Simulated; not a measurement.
# La4S8Cu4, r2SCAN: a self-consistent calculation at fixed positions

Program: an electronic-structure code (development build), plane waves with its own PAW datasets. The cell is strained, with displaced atoms. It was generated, and needn't be a real material.

## Input

Lengths are in Å, energies in eV and positions fractional. Keys for the starting density, mixing and convergence are left out.

```yaml
crystal:
  lattice:
    - [6.7516, 0.009308, 0.005596]
    - [0.010281, 7.41682, 0.006396]
    - [-1.06724, 0.004509, 6.886718]
  atoms:
    - { symbol: La, position: [0.811069, 0.078843, 0.200129] }
    - { symbol: La, position: [0.180015, 0.549171, 0.305584] }
    - { symbol: La, position: [0.201697, 0.957869, 0.79772] }
    - { symbol: La, position: [0.795851, 0.436149, 0.702564] }
    - { symbol: S, position: [0.427323, 0.608406, 0.751425] }
    - { symbol: S, position: [0.591568, 0.104174, 0.773713] }
    - { symbol: S, position: [0.578291, 0.38017, 0.268488] }
    - { symbol: S, position: [0.439446, 0.876393, 0.218555] }
    - { symbol: Cu, position: [0.409258, 0.148751, 0.42666] }
    - { symbol: Cu, position: [0.597398, 0.642697, 0.098746] }
    - { symbol: Cu, position: [0.617664, 0.872711, 0.577587] }
    - { symbol: Cu, position: [0.384861, 0.353965, 0.969782] }
    - { symbol: S, position: [0.06427, 0.212086, 0.469641] }
    - { symbol: S, position: [0.899829, 0.723929, 0.95712] }
    - { symbol: S, position: [0.913814, 0.781375, 0.502935] }
    - { symbol: S, position: [0.092994, 0.290554, 0.98713] }
kpoints:
  mp_grid: { grid: [3, 3, 3], shift: [0.5, 0.5, 0.0] }
magnetization:
  spin_polarized: false
scf:
  occupations: { method: fermi_dirac }
  lower_state_search: "off"
hamiltonian:
  pseudopotentials: { kind: paw }
  xc: r2scan
basis:
  ecutwfc: 500
```

## Result

- Free energy: -58855.4593 eV per cell, -3678.4662 eV per atom (its zero depends on the PAW datasets)
- Energy extrapolated to zero smearing: -58855.4592 eV per cell
- Valence electrons: 168
- k-points at the start of the run: 14
- Spin: not polarised

Electrons near each atom are the smooth valence density's integral over a sphere (radii in Å: La 1.40, S 1.32, Cu 1.40). The spheres may overlap, only waves up to 11 Å⁻¹ are summed, and the values aren't ionic charges.

| Atom | Electrons |
|---|---|
| La 1 | 8.21 |
| La 2 | 8.08 |
| La 3 | 8.09 |
| La 4 | 8.17 |
| S 5 | 5.37 |
| S 6 | 5.46 |
| S 7 | 5.53 |
| S 8 | 5.42 |
| Cu 9 | 18.44 |
| Cu 10 | 18.63 |
| Cu 11 | 18.64 |
| Cu 12 | 18.86 |
| S 13 | 5.52 |
| S 14 | 5.39 |
| S 15 | 5.45 |
| S 16 | 5.66 |

Long-wave Fourier components of the smooth valence density, as its integral over the cell times exp(-iG·r), in electrons:

| h k l | d, Å | Re | Im |
|---|---|---|---|
| 0 1 0 | 7.417 | 0.92 | -4.05 |
| 0 0 1 | 6.888 | 1.18 | -5.38 |
| 1 0 0 | 6.673 | -44.9 | 2.98 |
| 1 0 -1 | 5.205 | 0.55 | -11.2 |
| 0 1 1 | 5.051 | -36.2 | 4.64 |
| 0 1 -1 | 5.043 | -28.7 | -6.51 |
| 1 1 0 | 4.968 | -27.4 | 3.85 |
| 1 -1 0 | 4.953 | 25.5 | 2.95 |
| 1 0 1 | 4.465 | -3.80 | 0.07 |
| 1 1 -1 | 4.263 | 21.5 | -0.20 |
| 1 -1 -1 | 4.258 | 24.2 | 6.19 |
| 1 1 1 | 3.830 | 27.8 | -4.36 |
| 1 -1 1 | 3.820 | 31.4 | -2.96 |
| 0 2 0 | 3.708 | -8.24 | -0.06 |

This state isn't known to be the ground state.
